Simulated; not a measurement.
# Sm2Se6Yb2, a composed functional: a self-consistent calculation at fixed positions

Program: an electronic-structure code (development build), plane waves with its own PAW datasets. The cell is disordered. It was generated, and needn't be a real material.

## Input

Lengths are in Å, energies in eV and positions fractional. Keys for the starting density, mixing and convergence are left out.

```yaml
crystal:
  lattice:
    - [5.591556, 0.196096, -0.801351]
    - [0.043664, 7.240336, -1.06161]
    - [1.455629, 0.133339, 6.639884]
  atoms:
    - { symbol: Sm, position: [0.262294, 0.024558, 0.045098] }
    - { symbol: Sm, position: [0.961443, 0.114522, 0.53073] }
    - { symbol: Se, position: [0.902782, 0.767373, 0.216855] }
    - { symbol: Se, position: [0.254245, 0.611015, 0.883668] }
    - { symbol: Se, position: [0.407132, 0.27242, 0.740165] }
    - { symbol: Se, position: [0.882722, 0.760815, 0.735604] }
    - { symbol: Se, position: [0.503695, 0.928303, 0.416109] }
    - { symbol: Se, position: [0.100053, 0.467579, 0.340878] }
    - { symbol: Yb, position: [0.81803, 0.398961, 0.980134] }
    - { symbol: Yb, position: [0.583756, 0.527331, 0.465415] }
kpoints:
  mp_grid: { grid: [3, 3, 3], shift: [0.0, 0.5, 0.5] }
magnetization:
  spin_polarized: false
scf:
  occupations: { method: fermi_dirac }
  lower_state_search: "off"
hamiltonian:
  pseudopotentials: { kind: paw }
  xc: { exchange: { slater: 0.81, b88: 0.19 }, correlation: pbe }
basis:
  ecutwfc: 420
```

## Result

- Free energy: -75381.9739 eV per cell, -7538.1974 eV per atom (its zero depends on the PAW datasets)
- Energy extrapolated to zero smearing: -75381.0210 eV per cell
- Valence electrons: 176
- k-points at the start of the run: 14
- Spin: not polarised

Electrons near each atom are the smooth valence density's integral over a sphere (radii in Å: Sm 1.40, Se 1.40, Yb 1.40). The spheres may overlap, only waves up to 11 Å⁻¹ are summed, and the values aren't ionic charges.

| Atom | Electrons |
|---|---|
| Sm 1 | 13.62 |
| Sm 2 | 13.65 |
| Se 3 | 14.91 |
| Se 4 | 14.90 |
| Se 5 | 14.96 |
| Se 6 | 14.82 |
| Se 7 | 14.90 |
| Se 8 | 14.95 |
| Yb 9 | 21.98 |
| Yb 10 | 22.00 |

Long-wave Fourier components of the smooth valence density, as its integral over the cell times exp(-iG·r), in electrons:

| h k l | d, Å | Re | Im |
|---|---|---|---|
| 0 1 0 | 7.246 | -27.1 | 7.24 |
| 0 0 1 | 6.726 | -8.92 | 1.78 |
| 1 0 0 | 5.623 | 9.33 | 7.54 |
| 0 1 -1 | 5.272 | -16.5 | -0.15 |
| 0 1 1 | 4.646 | 6.11 | -7.52 |
| 1 1 0 | 4.602 | -8.95 | -4.81 |
| 1 0 1 | 4.500 | 24.5 | -17.8 |
| 1 -1 0 | 4.298 | 6.78 | -20.8 |
| 1 0 -1 | 4.149 | 15.7 | -2.63 |
| 1 -1 1 | 3.871 | -21.5 | -12.7 |
| 1 1 -1 | 3.821 | 17.3 | -15.6 |
| 1 1 1 | 3.776 | -16.7 | 11.2 |
| 0 2 0 | 3.623 | 18.7 | 8.10 |
| 1 -1 -1 | 3.415 | -35.4 | -33.6 |

This state isn't known to be the ground state.
